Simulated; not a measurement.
# GeMn3, r2SCAN: a self-consistent calculation at fixed positions

Program: an electronic-structure code (development build), plane waves with its own PAW datasets. The cell is strained, with displaced atoms. It was generated, and needn't be a real material.

## Input

Lengths are in Å, energies in eV and positions fractional. Keys for the starting density, mixing and convergence are left out.

```yaml
crystal:
  lattice:
    - [3.885702, -0.000344, -0.009007]
    - [-0.000344, 3.900239, -0.017151]
    - [-0.009007, -0.017151, 3.928437]
  atoms:
    - { symbol: Ge, position: [0.959912, 0.015365, 0.984181] }
    - { symbol: Mn, position: [0.023333, 0.508157, 0.52842] }
    - { symbol: Mn, position: [0.537732, 0.000402, 0.462362] }
    - { symbol: Mn, position: [0.504342, 0.483299, 0.031521] }
kpoints:
  mp_grid: { grid: [5, 5, 5], shift: [0.0, 0.5, 0.5] }
magnetization:
  spin_polarized: false
scf:
  occupations: { method: fermi_dirac }
  lower_state_search: "off"
hamiltonian:
  pseudopotentials: { kind: paw }
  xc: r2scan
basis:
  ecutwfc: 500
```

## Result

- Free energy: -16010.6941 eV per cell, -4002.6735 eV per atom (its zero depends on the PAW datasets)
- Energy extrapolated to zero smearing: -16010.5213 eV per cell
- Valence electrons: 59
- k-points at the start of the run: 63
- Spin: not polarised

Electrons near each atom are the smooth valence density's integral over a sphere (radii in Å: Ge 1.40, Mn 1.40). The spheres may overlap, only waves up to 11 Å⁻¹ are summed, and the values aren't ionic charges.

| Atom | Electrons |
|---|---|
| Ge 1 | 13.10 |
| Mn 2 | 14.34 |
| Mn 3 | 14.47 |
| Mn 4 | 14.41 |

Long-wave Fourier components of the smooth valence density, as the integral over the cell of the density times exp(-iG·r), in electrons:

| h k l | d, Å | Re | Im |
|---|---|---|---|
| 0 0 1 | 3.928 | -0.72 | -1.95 |
| 0 1 0 | 3.900 | -0.92 | -1.74 |
| 1 0 0 | 3.886 | -1.09 | 4.15 |
| 0 1 -1 | 2.780 | -0.13 | -1.15 |
| 1 0 -1 | 2.769 | -1.68 | -5.17 |
| 1 0 1 | 2.756 | -0.37 | 8.55 |
| 0 1 1 | 2.756 | -0.56 | -3.63 |
| 1 -1 0 | 2.753 | -0.93 | 5.07 |
| 1 1 0 | 2.752 | -0.26 | 6.50 |
| 1 1 -1 | 2.264 | 31.8 | -1.28 |
| 1 -1 1 | 2.258 | 31.5 | -1.50 |
| 1 -1 -1 | 2.251 | 31.7 | -0.60 |
| 1 1 1 | 2.244 | 32.0 | -2.07 |
| 0 0 2 | 1.964 | 27.1 | -0.64 |

This state isn't known to be the ground state. Spin polarisation was switched off, and a magnetic state may lie much lower.
